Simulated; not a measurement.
# P2SrH2, a composed functional: a self-consistent calculation at fixed positions

Program: an electronic-structure code (development build), plane waves with its own PAW datasets. The cell is a known structure type with other elements put in, at an estimated volume. It was generated, and needn't be a real material.

## Input

Lengths are in Å, energies in eV and positions fractional. Keys for the starting density, mixing and convergence are left out.

```yaml
crystal:
  lattice:
    - [0.0, 3.662545, 0.0]
    - [3.662545, 0.0, 0.0]
    - [1.831272, 1.831272, -5.603868]
  atoms:
    - { symbol: P, position: [0.3525, 0.3525, 0.295] }
    - { symbol: P, position: [0.6475, 0.6475, 0.705] }
    - { symbol: Sr, position: [0.0, 0.0, 0.0] }
    - { symbol: H, position: [0.75, 0.25, 0.5] }
    - { symbol: H, position: [0.25, 0.75, 0.5] }
kpoints:
  mp_grid: { grid: [3, 3, 2], shift: [0, 0, 0] }
magnetization:
  spin_polarized: false
scf:
  occupations: { method: fermi_dirac, width: 0.1064 }
hamiltonian:
  pseudopotentials: { kind: paw }
  xc:
    exchange: pbe
    correlation: pbe
    exx: { coeff: 0.374, omega: 0.189 }
basis:
  ecutwfc: 420
```

## Result

The hybrid ran on the mesh above. Its free energy and density were then corrected to a 5×5×3 mesh, by adding the change that a PBE run showed between the two meshes.

- Free energy: -5089.6289 eV per cell, -1017.9258 eV per atom (its zero depends on the PAW datasets)
- Valence electrons: 22
- k-points at the start of the run: 8
- Spin: not polarised

Electrons near each atom are the smooth valence density's integral over a sphere (radii in Å: P 1.39, Sr 1.40, H 0.66). The spheres may overlap, only waves up to 11 Å⁻¹ are summed, and the values aren't ionic charges.

| Atom | Electrons |
|---|---|
| P 1 | 4.23 |
| P 2 | 4.23 |
| Sr 3 | 8.11 |
| H 4 | 0.46 |
| H 5 | 0.46 |

Long-wave Fourier components of the smooth valence density, as its integral over the cell times exp(-iG·r), in electrons:

| h k l | d, Å | Re | Im |
|---|---|---|---|
| 0 0 1 | 5.604 | 3.84 | 0.00 |
| 0 1 0 | 3.481 | 2.59 | 0.00 |
| 0 1 1 | 3.481 | 2.59 | 0.00 |
| 1 0 0 | 3.481 | 2.59 | 0.00 |
| 1 0 1 | 3.481 | 2.59 | 0.00 |
| 0 0 2 | 2.802 | 2.77 | 0.00 |
| 0 1 2 | 2.615 | 6.03 | 0.00 |
| 1 0 2 | 2.615 | 6.03 | 0.00 |
| 0 1 -1 | 2.615 | 6.03 | 0.00 |
| 1 0 -1 | 2.615 | 6.03 | 0.00 |
| 1 1 1 | 2.590 | 5.06 | 0.00 |
| 1 -1 0 | 2.590 | 5.04 | 0.00 |
| 1 1 0 | 2.351 | 3.74 | 0.00 |
| 1 1 2 | 2.351 | 3.74 | 0.00 |

This state isn't known to be the ground state.
